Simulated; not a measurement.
# Sr2Cl2F2, Hartree-Fock: a self-consistent calculation at fixed positions

Program: an electronic-structure code (development build), plane waves with its own PAW datasets. The cell is a known structure type with other elements put in, at an estimated volume. It was generated, and needn't be a real material.

## Input

Lengths are in Å, energies in eV and positions fractional. Keys for the starting density, mixing and convergence are left out.

```yaml
crystal:
  lattice:
    - [4.345596, 0.0, 0.0]
    - [0.0, 4.345596, 0.0]
    - [0.0, 0.0, 7.172932]
  atoms:
    - { symbol: Sr, position: [0.25, 0.25, 0.1911] }
    - { symbol: Sr, position: [0.75, 0.75, 0.8089] }
    - { symbol: Cl, position: [0.25, 0.25, 0.6497] }
    - { symbol: Cl, position: [0.75, 0.75, 0.3503] }
    - { symbol: F, position: [0.75, 0.25, 0.0] }
    - { symbol: F, position: [0.25, 0.75, 0.0] }
kpoints:
  mp_grid: { grid: [3, 3, 2], shift: [0, 0, 0] }
magnetization:
  spin_polarized: false
scf:
  occupations: { method: gaussian, width: 0.2833 }
hamiltonian:
  pseudopotentials: { kind: paw }
  xc: hf
basis:
  ecutwfc: 420
```

## Result

The hybrid ran on the mesh above. Its free energy and density were then corrected to a 4×4×3 mesh, by adding the change that a PBE run showed between the two meshes.

- Free energy: -10750.4164 eV per cell, -1791.7361 eV per atom (its zero depends on the PAW datasets)
- Valence electrons: 48
- k-points at the start of the run: 6
- Spin: not polarised

Electrons near each atom are the smooth valence density's integral over a sphere (radii in Å: Sr 1.40, Cl 1.28, F 0.96). The spheres may overlap, only waves up to 11 Å⁻¹ are summed, and the values aren't ionic charges.

| Atom | Electrons |
|---|---|
| Sr 1 | 7.87 |
| Sr 2 | 7.87 |
| Cl 3 | 6.28 |
| Cl 4 | 6.28 |
| F 5 | 6.84 |
| F 6 | 6.84 |

Long-wave Fourier components of the smooth valence density, as its integral over the cell times exp(-iG·r), in electrons:

| h k l | d, Å | Re | Im |
|---|---|---|---|
| 0 0 1 | 7.173 | 12.2 | 0.00 |
| 0 1 1 | 3.717 | -3.14 | 0.00 |
| 0 1 -1 | 3.717 | 3.14 | 0.00 |
| 1 0 1 | 3.717 | -3.14 | 0.00 |
| 1 0 -1 | 3.717 | 3.14 | 0.00 |
| 0 0 2 | 3.587 | 1.37 | 0.00 |
| 1 1 0 | 3.073 | -5.45 | 0.00 |
| 1 -1 0 | 3.073 | 5.45 | 0.00 |
| 1 1 1 | 2.825 | 11.6 | 0.00 |
| 1 1 -1 | 2.825 | 11.6 | 0.00 |
| 1 -1 1 | 2.825 | -11.6 | 0.00 |
| 1 -1 -1 | 2.825 | -11.6 | 0.00 |
| 0 1 2 | 2.766 | -11.6 | 0.00 |
| 0 1 -2 | 2.766 | 11.6 | 0.00 |

This state isn't known to be the ground state.
